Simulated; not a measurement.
# Sr2Ge2O6, r2SCAN: a self-consistent calculation at fixed positions

Program: an electronic-structure code (development build), plane waves with its own PAW datasets. The cell is a known structure type with other elements put in, at an estimated volume, with no exact symmetry. It was generated, and needn't be a real material.

## Input

Lengths are in Å, energies in eV and positions fractional. Keys for the starting density, mixing and convergence are left out.

```yaml
crystal:
  lattice:
    - [3.78207315, 0.05519239, -3.67140505]
    - [0.06787832, 3.83249279, 0.01268593]
    - [3.90484265, 0.08056425, 3.79417454]
  atoms:
    - { symbol: Sr, position: [0.999817, 0.017328, 0.98706] }
    - { symbol: Sr, position: [0.490216, 0.991276, 0.502745] }
    - { symbol: Ge, position: [0.983361, 0.51676, 0.529699] }
    - { symbol: Ge, position: [0.500927, 0.480842, 0.989873] }
    - { symbol: O, position: [0.248466, 0.511722, 0.764183] }
    - { symbol: O, position: [0.734328, 0.466046, 0.246403] }
    - { symbol: O, position: [0.992294, 0.030868, 0.521191] }
    - { symbol: O, position: [0.483659, 0.033582, 0.964235] }
    - { symbol: O, position: [0.248685, 0.509996, 0.246222] }
    - { symbol: O, position: [0.747696, 0.486428, 0.762056] }
kpoints:
  mp_grid: { grid: [4, 5, 4], shift: [0.0, 0.0, 0.0] }
magnetization:
  spin_polarized: false
scf:
  occupations: { method: fermi_dirac }
  lower_state_search: "off"
hamiltonian:
  pseudopotentials: { kind: paw }
  xc: r2scan
basis:
  ecutwfc: 500
```

## Result

- Free energy: -19134.9117 eV per cell, -1913.4912 eV per atom (its zero depends on the PAW datasets)
- Energy extrapolated to zero smearing: -19134.9109 eV per cell
- Valence electrons: 84
- k-points at the start of the run: 42
- Spin: not polarised

Electrons near each atom are the smooth valence density's integral over a sphere (radii in Å: Sr 1.40, Ge 1.40, O 0.95). The spheres may overlap, only waves up to 11 Å⁻¹ are summed, and the values aren't ionic charges.

| Atom | Electrons |
|---|---|
| Sr 1 | 8.16 |
| Sr 2 | 8.13 |
| Ge 3 | 14.23 |
| Ge 4 | 14.98 |
| O 5 | 5.86 |
| O 6 | 5.77 |
| O 7 | 5.82 |
| O 8 | 5.89 |
| O 9 | 5.77 |
| O 10 | 5.97 |

Long-wave Fourier components of the smooth valence density, as the integral over the cell of the density times exp(-iG·r), in electrons:

| h k l | d, Å | Re | Im |
|---|---|---|---|
| 0 0 1 | 5.441 | 1.30 | 5.60 |
| 1 0 0 | 5.268 | -0.58 | 0.47 |
| 1 0 1 | 3.840 | -19.2 | 0.17 |
| 0 1 0 | 3.831 | -19.4 | -3.41 |
| 1 0 -1 | 3.731 | -18.9 | -3.10 |
| 0 1 1 | 3.176 | -1.62 | -3.36 |
| 1 1 0 | 3.128 | 2.39 | 0.11 |
| 0 1 -1 | 3.090 | -0.83 | -2.74 |
| 1 -1 0 | 3.069 | -1.41 | -3.01 |
| 1 1 1 | 2.761 | 17.9 | 0.12 |
| 0 0 2 | 2.720 | 16.3 | 0.12 |
| 1 -1 -1 | 2.681 | 16.7 | -0.05 |
| 1 -1 1 | 2.666 | 17.7 | -2.09 |
| 1 1 -1 | 2.665 | 17.1 | 4.22 |

This state isn't known to be the ground state.
